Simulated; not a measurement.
# O6Cr4Sr2, PBE +U: a self-consistent calculation at fixed positions

Program: an electronic-structure code (development build), plane waves with its own PAW datasets. The cell is a known structure type with other elements put in, at an estimated volume. It was generated, and needn't be a real material.

## Input

Lengths are in Å, energies in eV and positions fractional. Keys for the starting density, mixing and convergence are left out.

```yaml
crystal:
  lattice:
    - [7.75856405, 0.0, 0.0]
    - [1.93964151, -5.70495187, 0.0]
    - [0.0, 0.0, -3.44638702]
  atoms:
    - { symbol: O, position: [0.25, 0.0, 0.0] }
    - { symbol: O, position: [0.75, 0.0, 0.0] }
    - { symbol: Cr, position: [0.1671, 0.3316, 0.0], spin: 3.0 }
    - { symbol: Cr, position: [0.6671, 0.3316, 0.0], spin: 3.0 }
    - { symbol: Cr, position: [0.3329, 0.6684, 0.0], spin: -3.0 }
    - { symbol: Cr, position: [0.8329, 0.6684, 0.0], spin: -3.0 }
    - { symbol: O, position: [0.08495, 0.6602, 0.0] }
    - { symbol: O, position: [0.58495, 0.6602, 0.0] }
    - { symbol: O, position: [0.41505, 0.3398, 0.0] }
    - { symbol: O, position: [0.91505, 0.3398, 0.0] }
    - { symbol: Sr, position: [0.0, 0.0, 0.5] }
    - { symbol: Sr, position: [0.5, 0.0, 0.5] }
kpoints:
  mp_grid: { grid: [3, 3, 5], shift: [0.5, 0.5, 0.0] }
magnetization:
  spin_polarized: true
scf:
  occupations: { method: fermi_dirac }
hamiltonian:
  pseudopotentials: { kind: paw }
  xc: pbe
  hubbard:
    projectors: all-electron-ortho-atomic
    sites: [{ species: Cr, l: d, u: 7.12, j: 0.8 }]
basis:
  ecutwfc: 420
```

## Result

- Free energy: -24000.1669 eV per cell, -2000.0139 eV per atom (its zero depends on the PAW datasets)
- Energy extrapolated to zero smearing: -24000.1669 eV per cell
- Valence electrons: 112
- k-points at the start of the run: 15
- Spin: collinear
- Total spin moment of the cell: about 0.0 μB

Electrons near each atom are the smooth valence density's integral over a sphere (radii in Å: O 0.95, Cr 1.40, Sr 1.40). The spheres may overlap, only waves up to 11 Å⁻¹ are summed, and the values aren't ionic charges. The spin moments are the program's own, from other spheres that don't overlap.

| Atom | Electrons | Spin moment, μB |
|---|---|---|
| O 1 | 5.83 | 0.00 |
| O 2 | 5.83 | 0.00 |
| Cr 3 | 14.23 | 2.78 |
| Cr 4 | 14.23 | 2.78 |
| Cr 5 | 14.23 | -2.78 |
| Cr 6 | 14.23 | -2.78 |
| O 7 | 5.86 | 0.00 |
| O 8 | 5.86 | 0.00 |
| O 9 | 5.86 | 0.00 |
| O 10 | 5.86 | 0.00 |
| Sr 11 | 8.19 | 0.00 |
| Sr 12 | 8.19 | 0.00 |

Long-wave Fourier components of the smooth valence density, as its integral over the cell times exp(-iG·r), in electrons:

| h k l | d, Å | Re | Im |
|---|---|---|---|
| 0 1 0 | 5.705 | -9.24 | 0.00 |
| 2 1 0 | 3.673 | -9.87 | 0.00 |
| 2 0 0 | 3.673 | -9.87 | 0.00 |
| 0 0 1 | 3.446 | 59.3 | 0.00 |
| 0 1 1 | 2.950 | -27.9 | 0.00 |
| 0 1 -1 | 2.950 | -27.9 | 0.00 |
| 0 2 0 | 2.853 | -8.68 | 0.00 |
| 2 2 0 | 2.716 | 17.7 | 0.00 |
| 2 -1 0 | 2.716 | 17.7 | 0.00 |
| 2 1 1 | 2.513 | -24.4 | 0.00 |
| 2 1 -1 | 2.513 | -24.4 | 0.00 |
| 2 0 1 | 2.513 | -24.4 | 0.00 |
| 2 0 -1 | 2.513 | -24.4 | 0.00 |
| 0 2 1 | 2.197 | -20.1 | 0.00 |

This state isn't known to be the ground state.
